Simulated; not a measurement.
# Cu2CaS2, r2SCAN: a self-consistent calculation at fixed positions

Program: an electronic-structure code (development build), plane waves with its own PAW datasets. The cell is strained, with displaced atoms. It was generated, and needn't be a real material.

## Input

Lengths are in Å, energies in eV and positions fractional. Keys for the starting density, mixing and convergence are left out.

```yaml
crystal:
  lattice:
    - [1.996352, 3.343643, -0.031714]
    - [-1.951762, 3.317899, -0.021999]
    - [-0.016084, -0.051342, 6.225619]
  atoms:
    - { symbol: Cu, position: [0.301991, 0.339501, 0.3324] }
    - { symbol: Cu, position: [0.68173, 0.611708, 0.604514] }
    - { symbol: Ca, position: [0.959485, 0.009927, 0.956947] }
    - { symbol: S, position: [0.371318, 0.293878, 0.76598] }
    - { symbol: S, position: [0.60695, 0.723985, 0.229751] }
kpoints:
  mp_grid: { grid: [5, 5, 3], shift: [0.5, 0.5, 0.0] }
magnetization:
  spin_polarized: false
scf:
  occupations: { method: fermi_dirac, width: 0.0188 }
  lower_state_search: "off"
hamiltonian:
  pseudopotentials: { kind: paw }
  xc: r2scan
basis:
  ecutwfc: 500
```

## Result

- Free energy: -16900.2435 eV per cell, -3380.0487 eV per atom (its zero depends on the PAW datasets)
- Energy extrapolated to zero smearing: -16900.2435 eV per cell
- Valence electrons: 60
- k-points at the start of the run: 38
- Spin: not polarised

Electrons near each atom are the smooth valence density's integral over a sphere (radii in Å: Cu 1.40, Ca 1.40, S 1.32). The spheres may overlap, only waves up to 11 Å⁻¹ are summed, and the values aren't ionic charges.

| Atom | Electrons |
|---|---|
| Cu 1 | 18.66 |
| Cu 2 | 18.55 |
| Ca 3 | 8.79 |
| S 4 | 5.60 |
| S 5 | 5.60 |

Long-wave Fourier components of the smooth valence density, as its integral over the cell times exp(-iG·r), in electrons:

| h k l | d, Å | Re | Im |
|---|---|---|---|
| 0 0 1 | 6.225 | -13.5 | -2.33 |
| 1 0 0 | 3.416 | -10.1 | 0.65 |
| 0 1 0 | 3.377 | -15.1 | -3.42 |
| 1 1 0 | 3.330 | -10.8 | -1.67 |
| 0 0 2 | 3.112 | -4.31 | 1.29 |
| 1 0 -1 | 3.011 | 28.9 | -4.36 |
| 1 0 1 | 2.979 | -5.13 | -0.29 |
| 0 1 -1 | 2.973 | 29.1 | -2.76 |
| 0 1 1 | 2.963 | 6.57 | -0.47 |
| 1 1 -1 | 2.957 | -1.01 | -0.48 |
| 1 1 1 | 2.917 | 26.0 | 13.4 |
| 1 0 -2 | 2.315 | -15.0 | 6.32 |
| 0 1 -2 | 2.293 | -12.6 | 1.55 |
| 1 1 -2 | 2.293 | 29.4 | -6.09 |

This state isn't known to be the ground state.
